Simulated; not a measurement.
# Cd2Cr2F12, PBE: a self-consistent calculation at fixed positions

Program: an electronic-structure code (development build), plane waves with its own PAW datasets. The cell is strained, with displaced atoms. It was generated, and needn't be a real material.

## Input

Lengths are in Å, energies in eV and positions fractional. Keys for the starting density, mixing and convergence are left out.

```yaml
crystal:
  lattice:
    - [5.185586, 2.998793, -4.543937]
    - [-2.47804, 4.467783, 0.106486]
    - [2.710693, 1.735817, 4.822644]
  atoms:
    - { symbol: Cd, position: [0.998917, 0.485858, 0.507004] }
    - { symbol: Cd, position: [0.504477, 0.005931, 0.981677] }
    - { symbol: Cr, position: [0.007133, 0.003899, 0.970842] }
    - { symbol: Cr, position: [0.504887, 0.497107, 0.49555] }
    - { symbol: F, position: [0.209231, 0.866304, 0.005431] }
    - { symbol: F, position: [0.729277, 0.330821, 0.500865] }
    - { symbol: F, position: [0.071853, 0.290491, 0.832235] }
    - { symbol: F, position: [0.57046, 0.825721, 0.37066] }
    - { symbol: F, position: [0.414572, 0.368164, 0.200711] }
    - { symbol: F, position: [0.919707, 0.858159, 0.707839] }
    - { symbol: F, position: [0.262273, 0.676126, 0.481478] }
    - { symbol: F, position: [0.779871, 0.157395, 0.017136] }
    - { symbol: F, position: [0.420738, 0.210977, 0.667473] }
    - { symbol: F, position: [0.935391, 0.743493, 0.176325] }
    - { symbol: F, position: [0.081998, 0.141541, 0.29885] }
    - { symbol: F, position: [0.574243, 0.647443, 0.799658] }
kpoints:
  mp_grid: { grid: [3, 4, 3], shift: [0.0, 0.0, 0.0] }
magnetization:
  spin_polarized: false
scf:
  occupations: { method: fermi_dirac }
  lower_state_search: "off"
hamiltonian:
  pseudopotentials: { kind: paw }
  xc: pbe
basis:
  ecutwfc: 420
```

## Result

- Free energy: -32965.9625 eV per cell, -2060.3727 eV per atom (its zero depends on the PAW datasets)
- Energy extrapolated to zero smearing: -32965.6027 eV per cell
- Valence electrons: 152
- k-points at the start of the run: 19
- Spin: not polarised

Electrons near each atom are the smooth valence density's integral over a sphere (radii in Å: Cd 1.40, Cr 1.40, F 0.96). The spheres may overlap, only waves up to 11 Å⁻¹ are summed, and the values aren't ionic charges.

| Atom | Electrons |
|---|---|
| Cd 1 | 18.58 |
| Cd 2 | 18.51 |
| Cr 3 | 15.52 |
| Cr 4 | 14.07 |
| F 5 | 6.76 |
| F 6 | 6.69 |
| F 7 | 6.77 |
| F 8 | 6.66 |
| F 9 | 6.64 |
| F 10 | 6.68 |
| F 11 | 6.65 |
| F 12 | 6.68 |
| F 13 | 6.71 |
| F 14 | 6.70 |
| F 15 | 6.64 |
| F 16 | 6.66 |

Long-wave Fourier components of the smooth valence density, as its integral over the cell times exp(-iG·r), in electrons:

| h k l | d, Å | Re | Im |
|---|---|---|---|
| 1 0 0 | 7.505 | 1.77 | -0.55 |
| 0 0 1 | 5.779 | -1.69 | 3.63 |
| 0 1 0 | 5.103 | 4.38 | -2.99 |
| 1 0 -1 | 4.720 | 2.05 | -0.77 |
| 1 0 1 | 4.450 | -3.57 | -0.97 |
| 1 1 0 | 4.229 | 1.44 | -0.13 |
| 1 -1 0 | 4.210 | -0.36 | 0.51 |
| 0 1 1 | 3.929 | 58.3 | 1.09 |
| 2 0 0 | 3.752 | 55.7 | -3.15 |
| 0 1 -1 | 3.729 | 53.1 | -2.22 |
| 1 -1 -1 | 3.536 | 3.34 | -2.52 |
| 1 1 1 | 3.428 | 4.46 | -1.25 |
| 1 1 -1 | 3.398 | -0.77 | 5.30 |
| 1 -1 1 | 3.284 | 3.32 | -1.45 |

This state isn't known to be the ground state.
